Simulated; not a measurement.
# Rh2Bi4, r2SCAN: a self-consistent calculation at fixed positions

Program: an electronic-structure code (development build), plane waves with its own PAW datasets. The cell is a known structure type with other elements put in, at an estimated volume. It was generated, and needn't be a real material.

## Input

Lengths are in Å, energies in eV and positions fractional. Keys for the starting density, mixing and convergence are left out.

```yaml
crystal:
  lattice:
    - [0.0, 4.051967, 0.0]
    - [6.420526, -2.025983, 0.0]
    - [1.053551, 0.0, -5.425991]
  atoms:
    - { symbol: Rh, position: [0.23124, 0.46248, 0.6517] }
    - { symbol: Rh, position: [0.76876, 0.53752, 0.3483] }
    - { symbol: Bi, position: [0.41717, 0.83434, 0.3019] }
    - { symbol: Bi, position: [0.58283, 0.16566, 0.6981] }
    - { symbol: Bi, position: [0.15928, 0.31856, 0.17996] }
    - { symbol: Bi, position: [0.84072, 0.68144, 0.82004] }
kpoints:
  mp_grid: { grid: [5, 3, 4], shift: [0.0, 0.5, 0.5] }
magnetization:
  spin_polarized: false
scf:
  occupations: { method: fermi_dirac, width: 0.0126 }
  lower_state_search: "off"
hamiltonian:
  pseudopotentials: { kind: paw }
  xc: r2scan
basis:
  ecutwfc: 500
```

## Result

- Free energy: -62475.2711 eV per cell, -10412.5452 eV per atom (its zero depends on the PAW datasets)
- Energy extrapolated to zero smearing: -62475.2700 eV per cell
- Valence electrons: 94
- k-points at the start of the run: 30
- Spin: not polarised

Electrons near each atom are the smooth valence density's integral over a sphere (radii in Å: Rh 1.40, Bi 1.40). The spheres may overlap, only waves up to 11 Å⁻¹ are summed, and the values aren't ionic charges.

| Atom | Electrons |
|---|---|
| Rh 1 | 16.55 |
| Rh 2 | 16.55 |
| Bi 3 | 12.89 |
| Bi 4 | 12.89 |
| Bi 5 | 12.89 |
| Bi 6 | 12.89 |

Long-wave Fourier components of the smooth valence density, as the integral over the cell of the density times exp(-iG·r), in electrons:

| h k l | d, Å | Re | Im |
|---|---|---|---|
| 0 1 0 | 6.303 | -27.4 | 0.00 |
| 0 0 1 | 5.426 | -14.4 | 0.00 |
| 0 1 1 | 4.565 | 13.2 | 0.00 |
| 1 0 0 | 3.858 | -3.46 | 0.00 |
| 1 -1 0 | 3.858 | -3.46 | 0.00 |
| 0 1 -1 | 3.772 | 2.88 | 0.00 |
| 1 -1 -1 | 3.234 | 4.68 | 0.00 |
| 1 0 1 | 3.234 | 4.69 | 0.00 |
| 0 2 0 | 3.151 | 1.03 | 0.00 |
| 1 0 -1 | 3.061 | 8.82 | 0.00 |
| 1 -1 1 | 3.061 | 8.82 | 0.00 |
| 0 2 1 | 2.983 | 2.85 | 0.00 |
| 1 1 0 | 2.917 | -22.6 | 0.00 |
| 1 -2 0 | 2.917 | -22.6 | 0.00 |

This state isn't known to be the ground state.
